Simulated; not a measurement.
# EuZrO3, HSE06: a self-consistent calculation at fixed positions

Program: an electronic-structure code (development build), plane waves with its own PAW datasets. The cell is a known structure type with other elements put in, then strained and with its atoms displaced. It was generated, and needn't be a real material.

## Input

Lengths are in Å, energies in eV and positions fractional. Keys for the starting density, mixing and convergence are left out.

```yaml
crystal:
  lattice:
    - [4.056284, -0.016559, 0.145227]
    - [-0.016559, 4.107259, -0.097206]
    - [0.145227, -0.097206, 4.271849]
  atoms:
    - { symbol: Eu, position: [0.039046, 0.99585, 0.978069], spin: 7.0 }
    - { symbol: Zr, position: [0.476852, 0.479938, 0.477117] }
    - { symbol: O, position: [0.466872, 0.464097, 0.99026] }
    - { symbol: O, position: [0.981994, 0.435995, 0.470361] }
    - { symbol: O, position: [0.423282, 0.018607, 0.526151] }
kpoints:
  mp_grid: { grid: [3, 3, 3], shift: [0, 0, 0] }
magnetization:
  spin_polarized: true
scf:
  occupations: { method: gaussian, width: 0.0124 }
hamiltonian:
  pseudopotentials: { kind: paw }
  xc: hse06
basis:
  ecutwfc: 420
```

## Result

The hybrid ran on the mesh above. Its free energy and density were then corrected to a 5×5×4 mesh, by adding the change that a PBE run showed between the two meshes.

- Free energy: -14664.8686 eV per cell, -2932.9737 eV per atom (its zero depends on the PAW datasets)
- Valence electrons: 47
- k-points at the start of the run: 14
- Spin: collinear
- Total spin moment of the cell: about 7.0 μB

Electrons near each atom are the smooth valence density's integral over a sphere (radii in Å: Eu 1.40, Zr 1.40, O 0.95). The spheres may overlap, only waves up to 11 Å⁻¹ are summed, and the values aren't ionic charges. The spin moments are the program's own, from other spheres that don't overlap.

| Atom | Electrons | Spin moment, μB |
|---|---|---|
| Eu 1 | 14.84 | 6.74 |
| Zr 2 | 10.58 | 0.00 |
| O 3 | 5.75 | -0.02 |
| O 4 | 5.81 | -0.01 |
| O 5 | 5.82 | -0.01 |

Long-wave Fourier components of the smooth valence density, as its integral over the cell times exp(-iG·r), in electrons:

| h k l | d, Å | Re | Im |
|---|---|---|---|
| 0 0 1 | 4.261 | -0.78 | 0.78 |
| 0 1 0 | 4.104 | -0.30 | -4.58 |
| 1 0 0 | 4.049 | -0.42 | -7.02 |
| 1 0 1 | 3.042 | 11.1 | -0.54 |
| 0 1 -1 | 3.026 | 11.1 | -1.18 |
| 1 -1 0 | 2.891 | 11.3 | -3.80 |
| 0 1 1 | 2.890 | 9.92 | 5.54 |
| 1 1 0 | 2.874 | 10.6 | -2.48 |
| 1 0 -1 | 2.838 | 8.95 | -1.14 |
| 1 -1 1 | 2.489 | 15.1 | -0.41 |
| 1 1 1 | 2.402 | 13.9 | 2.64 |
| 1 1 -1 | 2.364 | 13.3 | 1.28 |
| 1 -1 -1 | 2.306 | 12.3 | -1.86 |
| 0 0 2 | 2.130 | 19.5 | 3.37 |

This state isn't known to be the ground state.
